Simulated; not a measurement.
# Hg5Sr2O9, LDA: a self-consistent calculation at fixed positions

Program: an electronic-structure code (development build), plane waves with its own PAW datasets. The cell is a known structure type with other elements put in, at an estimated volume. It was generated, and needn't be a real material.

## Input

Lengths are in Å, energies in eV and positions fractional. Keys for the starting density, mixing and convergence are left out.

```yaml
crystal:
  lattice:
    - [4.403252, 0.0, 0.0]
    - [0.0, 4.403252, 0.0]
    - [0.0, 0.0, 12.807062]
  atoms:
    - { symbol: Hg, position: [0.0, 0.5, 0.5] }
    - { symbol: Hg, position: [0.5, 0.0, 0.5] }
    - { symbol: Hg, position: [0.5, 0.5, 0.3346] }
    - { symbol: Hg, position: [0.5, 0.5, 0.6654] }
    - { symbol: Hg, position: [0.5, 0.5, 0.0] }
    - { symbol: Sr, position: [0.0, 0.0, 0.169] }
    - { symbol: Sr, position: [0.0, 0.0, 0.831] }
    - { symbol: O, position: [0.0, 0.0, 0.5] }
    - { symbol: O, position: [0.0, 0.5, 0.3218] }
    - { symbol: O, position: [0.5, 0.0, 0.3218] }
    - { symbol: O, position: [0.0, 0.5, 0.6782] }
    - { symbol: O, position: [0.5, 0.0, 0.6782] }
    - { symbol: O, position: [0.5, 0.5, 0.1591] }
    - { symbol: O, position: [0.5, 0.5, 0.8409] }
    - { symbol: O, position: [0.0, 0.5, 0.0] }
    - { symbol: O, position: [0.5, 0.0, 0.0] }
kpoints:
  mp_grid: { grid: [4, 4, 2], shift: [0.5, 0.5, 0.5] }
magnetization:
  spin_polarized: false
scf:
  occupations: { method: fermi_dirac }
  lower_state_search: "off"
hamiltonian:
  pseudopotentials: { kind: paw }
  xc: lda
basis:
  ecutwfc: 420
```

## Result

- Free energy: -79484.7336 eV per cell, -4967.7958 eV per atom (its zero depends on the PAW datasets)
- Energy extrapolated to zero smearing: -79484.6141 eV per cell
- Valence electrons: 174
- k-points at the start of the run: 3
- Spin: not polarised

Electrons near each atom are the smooth valence density's integral over a sphere (radii in Å: Hg 1.40, Sr 1.40, O 0.95). The spheres may overlap, only waves up to 11 Å⁻¹ are summed, and the values aren't ionic charges.

| Atom | Electrons |
|---|---|
| Hg 1 | 18.66 |
| Hg 2 | 18.66 |
| Hg 3 | 18.67 |
| Hg 4 | 18.67 |
| Hg 5 | 18.83 |
| Sr 6 | 7.87 |
| Sr 7 | 7.87 |
| O 8 | 5.55 |
| O 9 | 5.48 |
| O 10 | 5.48 |
| O 11 | 5.48 |
| O 12 | 5.48 |
| O 13 | 5.51 |
| O 14 | 5.51 |
| O 15 | 5.45 |
| O 16 | 5.45 |

Long-wave Fourier components of the smooth valence density, as its integral over the cell times exp(-iG·r), in electrons:

| h k l | d, Å | Re | Im |
|---|---|---|---|
| 0 0 1 | 12.807 | -27.8 | 0.00 |
| 0 0 2 | 6.404 | 25.7 | 0.00 |
| 0 1 0 | 4.403 | -39.1 | 0.00 |
| 1 0 0 | 4.403 | -39.1 | 0.00 |
| 0 0 3 | 4.269 | 18.0 | 0.00 |
| 0 1 1 | 4.164 | -4.48 | 0.00 |
| 0 1 -1 | 4.164 | -4.48 | 0.00 |
| 1 0 1 | 4.164 | -4.48 | 0.00 |
| 1 0 -1 | 4.164 | -4.48 | 0.00 |
| 0 1 2 | 3.628 | 2.75 | 0.00 |
| 0 1 -2 | 3.628 | 2.75 | 0.00 |
| 1 0 2 | 3.628 | 2.75 | 0.00 |
| 1 0 -2 | 3.628 | 2.75 | 0.00 |
| 0 0 4 | 3.202 | 24.2 | 0.00 |

This state isn't known to be the ground state.
